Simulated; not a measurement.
# Ti6Ni4La2, r2SCAN: a self-consistent calculation at fixed positions

Program: an electronic-structure code (development build), plane waves with its own PAW datasets. The cell is a known structure type with other elements put in, then strained and with its atoms displaced. It was generated, and needn't be a real material.

## Input

Lengths are in Å, energies in eV and positions fractional. Keys for the starting density, mixing and convergence are left out.

```yaml
crystal:
  lattice:
    - [4.986713, 3.78306, 0.065832]
    - [5.112782, -3.946769, 0.034313]
    - [-0.050574, -0.02067, -5.011644]
  atoms:
    - { symbol: Ti, position: [0.449784, 0.936558, 0.766926] }
    - { symbol: Ti, position: [0.526255, 0.05542, 0.255277] }
    - { symbol: Ti, position: [0.933109, 0.474415, 0.254854] }
    - { symbol: Ti, position: [0.076137, 0.514619, 0.761262] }
    - { symbol: Ni, position: [0.227068, 0.193379, 0.020478] }
    - { symbol: Ni, position: [0.803121, 0.785519, 0.492275] }
    - { symbol: Ni, position: [0.791023, 0.797681, 0.98096] }
    - { symbol: Ni, position: [0.195495, 0.211282, 0.50633] }
    - { symbol: Ti, position: [0.056386, 0.926908, 0.778886] }
    - { symbol: Ti, position: [0.951544, 0.041543, 0.263241] }
    - { symbol: La, position: [0.654541, 0.332141, 0.775611] }
    - { symbol: La, position: [0.334222, 0.654193, 0.218545] }
kpoints:
  mp_grid: { grid: [3, 3, 4], shift: [0.5, 0.5, 0.0] }
magnetization:
  spin_polarized: false
scf:
  occupations: { method: fermi_dirac }
  lower_state_search: "off"
hamiltonian:
  pseudopotentials: { kind: paw }
  xc: r2scan
basis:
  ecutwfc: 500
```

## Result

- Free energy: -50935.5242 eV per cell, -4244.6270 eV per atom (its zero depends on the PAW datasets)
- Energy extrapolated to zero smearing: -50935.3017 eV per cell
- Valence electrons: 166
- k-points at the start of the run: 19
- Spin: not polarised

Electrons near each atom are the smooth valence density's integral over a sphere (radii in Å: Ti 1.40, Ni 1.38, La 1.40). The spheres may overlap, only waves up to 11 Å⁻¹ are summed, and the values aren't ionic charges.

| Atom | Electrons |
|---|---|
| Ti 1 | 11.36 |
| Ti 2 | 11.38 |
| Ti 3 | 11.25 |
| Ti 4 | 11.30 |
| Ni 5 | 18.38 |
| Ni 6 | 18.20 |
| Ni 7 | 18.28 |
| Ni 8 | 18.25 |
| Ti 9 | 11.38 |
| Ti 10 | 11.29 |
| La 11 | 8.30 |
| La 12 | 8.37 |

Long-wave Fourier components of the smooth valence density, as its integral over the cell times exp(-iG·r), in electrons:

| h k l | d, Å | Re | Im |
|---|---|---|---|
| 0 1 0 | 6.234 | 28.0 | 1.74 |
| 1 0 0 | 6.041 | 27.2 | -3.23 |
| 1 1 0 | 5.047 | -53.3 | 1.35 |
| 0 0 1 | 5.011 | 4.52 | -0.44 |
| 0 1 -1 | 3.916 | 9.70 | 2.54 |
| 0 1 1 | 3.895 | -4.60 | 1.11 |
| 1 0 -1 | 3.893 | -9.88 | -1.77 |
| 1 -1 0 | 3.863 | 34.5 | -4.16 |
| 1 0 1 | 3.821 | 0.61 | -2.39 |
| 1 1 -1 | 3.592 | 2.71 | 0.01 |
| 1 1 1 | 3.521 | 0.22 | 2.22 |
| 1 2 0 | 3.122 | -28.4 | 0.82 |
| 0 2 0 | 3.117 | -14.0 | 1.73 |
| 1 -1 -1 | 3.072 | -10.9 | -1.72 |

This state isn't known to be the ground state.
